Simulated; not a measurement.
# O2Bi2F2Ca2, a composed functional: a self-consistent calculation at fixed positions

Program: an electronic-structure code (development build), plane waves with its own PAW datasets. The cell is strained, with displaced atoms. It was generated, and needn't be a real material.

## Input

Lengths are in Å, energies in eV and positions fractional. Keys for the starting density, mixing and convergence are left out.

```yaml
crystal:
  lattice:
    - [2.652575, 2.742397, 0.122194]
    - [2.671286, -2.761108, 0.040047]
    - [-0.411355, -0.208279, -13.508345]
  atoms:
    - { symbol: O, position: [0.222169, 0.237413, 0.001812] }
    - { symbol: O, position: [0.770956, 0.730724, 0.000288] }
    - { symbol: Bi, position: [0.242696, 0.781471, 0.912003] }
    - { symbol: Bi, position: [0.737776, 0.220102, 0.08851] }
    - { symbol: F, position: [0.241851, 0.291351, 0.500541] }
    - { symbol: F, position: [0.752136, 0.746899, 0.493669] }
    - { symbol: Ca, position: [0.246737, 0.785227, 0.601083] }
    - { symbol: Ca, position: [0.778308, 0.234151, 0.397232] }
kpoints:
  mp_grid: { grid: [5, 5, 2], shift: [0.0, 0.0, 0.5] }
magnetization:
  spin_polarized: false
scf:
  occupations: { method: fermi_dirac }
  lower_state_search: "off"
hamiltonian:
  pseudopotentials: { kind: paw }
  xc: { exchange: pbe, correlation: pbe }
basis:
  ecutwfc: 420
```

## Result

- Free energy: -31180.2589 eV per cell, -3897.5324 eV per atom (its zero depends on the PAW datasets)
- Energy extrapolated to zero smearing: -31180.2146 eV per cell
- Valence electrons: 76
- k-points at the start of the run: 25
- Spin: not polarised

Electrons near each atom are the smooth valence density's integral over a sphere (radii in Å: O 0.95, Bi 1.40, F 0.96, Ca 1.40). The spheres may overlap, only waves up to 11 Å⁻¹ are summed, and the values aren't ionic charges.

| Atom | Electrons |
|---|---|
| O 1 | 5.72 |
| O 2 | 5.70 |
| Bi 3 | 12.80 |
| Bi 4 | 12.78 |
| F 5 | 6.74 |
| F 6 | 6.73 |
| Ca 7 | 8.39 |
| Ca 8 | 8.44 |

Long-wave Fourier components of the smooth valence density, as its integral over the cell times exp(-iG·r), in electrons:

| h k l | d, Å | Re | Im |
|---|---|---|---|
| 0 0 1 | 13.485 | 7.17 | -0.45 |
| 0 0 2 | 6.742 | 40.8 | 0.35 |
| 0 0 3 | 4.495 | 0.77 | -0.81 |
| 0 1 0 | 3.839 | 3.92 | 0.03 |
| 1 0 0 | 3.807 | 2.96 | -0.06 |
| 1 0 -1 | 3.728 | -18.0 | 0.12 |
| 0 1 -1 | 3.715 | 20.0 | -0.63 |
| 0 1 1 | 3.670 | -14.1 | 0.34 |
| 1 0 1 | 3.603 | 17.2 | 0.09 |
| 1 0 -2 | 3.411 | -1.57 | -2.06 |
| 0 0 4 | 3.371 | 0.50 | 0.46 |
| 0 1 -2 | 3.369 | 4.77 | 0.94 |
| 0 1 2 | 3.304 | -4.25 | -0.35 |
| 1 0 2 | 3.227 | 5.37 | 1.61 |

This state isn't known to be the ground state.
